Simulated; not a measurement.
# Nd2S2, r2SCAN: a self-consistent calculation at fixed positions

Program: an electronic-structure code (development build), plane waves with its own PAW datasets. The cell is a known structure type with other elements put in, at an estimated volume. It was generated, and needn't be a real material.

## Input

Lengths are in Å, energies in eV and positions fractional. Keys for the starting density, mixing and convergence are left out.

```yaml
crystal:
  lattice:
    - [2.751087, 2.751087, 5.502174]
    - [-2.751087, 2.751087, 0.0]
    - [2.751087, 2.751087, 0.0]
  atoms:
    - { symbol: Nd, position: [0.0, 0.5, 0.5], spin: 3.0 }
    - { symbol: Nd, position: [0.5, 0.0, 0.5], spin: 3.0 }
    - { symbol: S, position: [0.0, 0.0, 0.0] }
    - { symbol: S, position: [0.5, 0.5, 0.0] }
kpoints:
  mp_grid: { grid: [3, 5, 6], shift: [0.0, 0.5, 0.0] }
magnetization:
  spin_polarized: true
scf:
  occupations: { method: methfessel_paxton, width: 0.0153 }
hamiltonian:
  pseudopotentials: { kind: paw }
  xc: r2scan
basis:
  ecutwfc: 500
```

## Result

- Free energy: -16511.3992 eV per cell, -4127.8498 eV per atom (its zero depends on the PAW datasets)
- Energy extrapolated to zero smearing: -16511.3992 eV per cell
- Valence electrons: 40
- k-points at the start of the run: 46 (the crystal's symmetry wasn't imposed)
- Spin: collinear
- Total spin moment of the cell: about 7.1 μB

Electrons near each atom are the smooth valence density's integral over a sphere (radii in Å: Nd 1.40, S 1.32). The spheres may overlap, only waves up to 11 Å⁻¹ are summed, and the values aren't ionic charges. The spin moments are the program's own, from other spheres that don't overlap.

| Atom | Electrons | Spin moment, μB |
|---|---|---|
| Nd 1 | 11.72 | 3.25 |
| Nd 2 | 11.72 | 3.25 |
| S 3 | 5.64 | -0.02 |
| S 4 | 5.64 | -0.02 |

Long-wave Fourier components of the smooth valence density, as its integral over the cell times exp(-iG·r), in electrons:

| h k l | d, Å | Re | Im |
|---|---|---|---|
| 0 0 1 | 3.177 | -8.24 | 0.00 |
| 1 1 0 | 3.177 | -8.24 | 0.00 |
| 1 -1 0 | 3.177 | -8.25 | 0.00 |
| 2 0 1 | 3.177 | -8.25 | 0.00 |
| 1 1 1 | 2.751 | 16.4 | 0.00 |
| 1 -1 1 | 2.751 | 16.4 | 0.00 |
| 2 0 0 | 2.751 | 16.3 | 0.00 |
| 2 -1 0 | 2.246 | 0.02 | 0.00 |
| 3 0 1 | 2.246 | -0.03 | 0.00 |
| 0 2 0 | 1.945 | 7.28 | 0.00 |
| 1 1 -1 | 1.945 | 7.27 | 0.00 |
| 1 -1 -1 | 1.945 | 7.30 | 0.00 |
| 2 0 2 | 1.945 | 7.29 | 0.00 |
| 3 1 1 | 1.945 | 7.30 | 0.00 |

This state isn't known to be the ground state. An open f shell has many self-consistent states, and a run often ends in a higher one.
